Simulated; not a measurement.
# Bi2Pd4O8Li2, a composed functional: a self-consistent calculation at fixed positions

Program: an electronic-structure code (development build), plane waves with its own PAW datasets. The cell is strained, with displaced atoms. It was generated, and needn't be a real material.

## Input

Lengths are in Å, energies in eV and positions fractional. Keys for the starting density, mixing and convergence are left out.

```yaml
crystal:
  lattice:
    - [6.924849, -0.000951, 0.031568]
    - [-0.000951, 6.907932, 0.013634]
    - [0.019896, 0.008593, 4.353987]
  atoms:
    - { symbol: Bi, position: [0.2532, 0.2488, 0.501215] }
    - { symbol: Bi, position: [0.752811, 0.74927, 0.505318] }
    - { symbol: Pd, position: [0.001774, 0.00139, 0.997311] }
    - { symbol: Pd, position: [0.500407, 0.996607, 0.993479] }
    - { symbol: Pd, position: [0.497798, 0.497358, 0.998111] }
    - { symbol: Pd, position: [0.002303, 0.5002, 0.998138] }
    - { symbol: O, position: [0.246989, 0.979546, 0.232378] }
    - { symbol: O, position: [0.519977, 0.243739, 0.234067] }
    - { symbol: O, position: [0.248463, 0.519243, 0.248366] }
    - { symbol: O, position: [0.977819, 0.245809, 0.240059] }
    - { symbol: O, position: [0.749112, 0.017854, 0.758417] }
    - { symbol: O, position: [0.029227, 0.749976, 0.76071] }
    - { symbol: O, position: [0.746279, 0.482977, 0.76929] }
    - { symbol: O, position: [0.473501, 0.750853, 0.767636] }
    - { symbol: Li, position: [0.751601, 0.253124, 0.499416] }
    - { symbol: Li, position: [0.251594, 0.757831, 0.50562] }
kpoints:
  mp_grid: { grid: [3, 3, 4], shift: [0.5, 0.5, 0.5] }
magnetization:
  spin_polarized: false
scf:
  occupations: { method: fermi_dirac }
  lower_state_search: "off"
hamiltonian:
  pseudopotentials: { kind: paw }
  xc: { exchange: pbe, correlation: vwn5 }
basis:
  ecutwfc: 420
```

## Result

- Free energy: -58106.6268 eV per cell, -3631.6642 eV per atom (its zero depends on the PAW datasets)
- Energy extrapolated to zero smearing: -58106.6246 eV per cell
- Valence electrons: 156
- k-points at the start of the run: 18
- Spin: not polarised

Electrons near each atom are the smooth valence density's integral over a sphere (radii in Å: Bi 1.40, Pd 1.40, O 0.95, Li 1.40). The spheres may overlap, only waves up to 11 Å⁻¹ are summed, and the values aren't ionic charges.

| Atom | Electrons |
|---|---|
| Bi 1 | 12.90 |
| Bi 2 | 12.89 |
| Pd 3 | 17.62 |
| Pd 4 | 17.68 |
| Pd 5 | 17.62 |
| Pd 6 | 17.55 |
| O 7 | 5.73 |
| O 8 | 5.73 |
| O 9 | 5.72 |
| O 10 | 5.71 |
| O 11 | 5.73 |
| O 12 | 5.72 |
| O 13 | 5.74 |
| O 14 | 5.73 |
| Li 15 | 3.63 |
| Li 16 | 3.82 |

Long-wave Fourier components of the smooth valence density, as its integral over the cell times exp(-iG·r), in electrons:

| h k l | d, Å | Re | Im |
|---|---|---|---|
| 1 0 0 | 6.925 | -0.05 | -1.10 |
| 0 1 0 | 6.908 | 0.51 | 0.13 |
| 1 -1 0 | 4.891 | 11.9 | -0.18 |
| 1 1 0 | 4.890 | -11.8 | 0.27 |
| 0 0 1 | 4.354 | 35.0 | 1.65 |
| 1 0 1 | 3.701 | -17.1 | -0.87 |
| 0 1 1 | 3.690 | -17.5 | 0.24 |
| 0 1 -1 | 3.677 | 17.6 | -0.19 |
| 1 0 -1 | 3.671 | 16.3 | 0.35 |
| 2 0 0 | 3.462 | 28.1 | -0.19 |
| 0 2 0 | 3.454 | 28.4 | 0.19 |
| 1 1 1 | 3.267 | 13.5 | -1.02 |
| 1 -1 1 | 3.258 | -13.3 | -0.03 |
| 1 -1 -1 | 3.246 | -13.4 | 0.32 |

This state isn't known to be the ground state.
